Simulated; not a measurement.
# BaTiO3, revPBE: a self-consistent calculation at fixed positions

Program: an electronic-structure code (development build), plane waves with its own PAW datasets. The cell matches entry 9014756 of the Crystallography Open Database, at 0.962 times its volume per atom.

## Input

Lengths are in Å, energies in eV and positions fractional. Keys for the starting density, mixing and convergence are left out.

```yaml
crystal:
  lattice:
    - [3.95244431, 0.0, 0.0]
    - [0.01020661, 3.95243443, 0.0]
    - [0.01020661, 0.01018686, 3.95241469]
  atoms:
    - { symbol: Ba, position: [0.0, 0.0, 0.0] }
    - { symbol: Ti, position: [0.486, 0.486, 0.486] }
    - { symbol: O, position: [0.5084, 0.5084, 0.0185] }
    - { symbol: O, position: [0.0185, 0.5084, 0.5084] }
    - { symbol: O, position: [0.5084, 0.0185, 0.5084] }
kpoints:
  mp_grid: { grid: [5, 5, 5], shift: [0.5, 0.5, 0.5] }
magnetization:
  spin_polarized: false
scf:
  occupations: { method: fermi_dirac, width: 0.0369 }
  lower_state_search: "off"
hamiltonian:
  pseudopotentials: { kind: paw }
  xc: revpbe
basis:
  ecutwfc: 420
```

## Result

- Free energy: -10172.9145 eV per cell, -2034.5829 eV per atom (its zero depends on the PAW datasets)
- Energy extrapolated to zero smearing: -10172.9145 eV per cell
- Valence electrons: 40
- k-points at the start of the run: 19
- Spin: not polarised

Electrons near each atom are the smooth valence density's integral over a sphere (radii in Å: Ba 1.40, Ti 1.40, O 0.95). The spheres may overlap, only waves up to 11 Å⁻¹ are summed, and the values aren't ionic charges.

| Atom | Electrons |
|---|---|
| Ba 1 | 7.49 |
| Ti 2 | 12.17 |
| O 3 | 5.75 |
| O 4 | 5.75 |
| O 5 | 5.75 |

Long-wave Fourier components of the smooth valence density, as its integral over the cell times exp(-iG·r), in electrons:

| h k l | d, Å | Re | Im |
|---|---|---|---|
| 0 1 0 | 3.952 | -8.52 | -0.83 |
| 0 0 1 | 3.952 | -8.52 | -0.83 |
| 1 0 0 | 3.952 | -8.52 | -0.83 |
| 0 1 1 | 2.798 | 5.47 | 2.24 |
| 1 0 1 | 2.798 | 5.47 | 2.24 |
| 1 1 0 | 2.798 | 5.47 | 2.24 |
| 0 1 -1 | 2.791 | 5.46 | 0.00 |
| 1 -1 0 | 2.791 | 5.46 | 0.00 |
| 1 0 -1 | 2.791 | 5.46 | 0.00 |
| 1 1 1 | 2.288 | 6.86 | -3.91 |
| 1 1 -1 | 2.280 | 6.87 | -1.31 |
| 1 -1 1 | 2.280 | 6.87 | -1.31 |
| 1 -1 -1 | 2.280 | 6.87 | 1.31 |
| 0 2 0 | 1.976 | 14.4 | -0.53 |

This state isn't known to be the ground state.
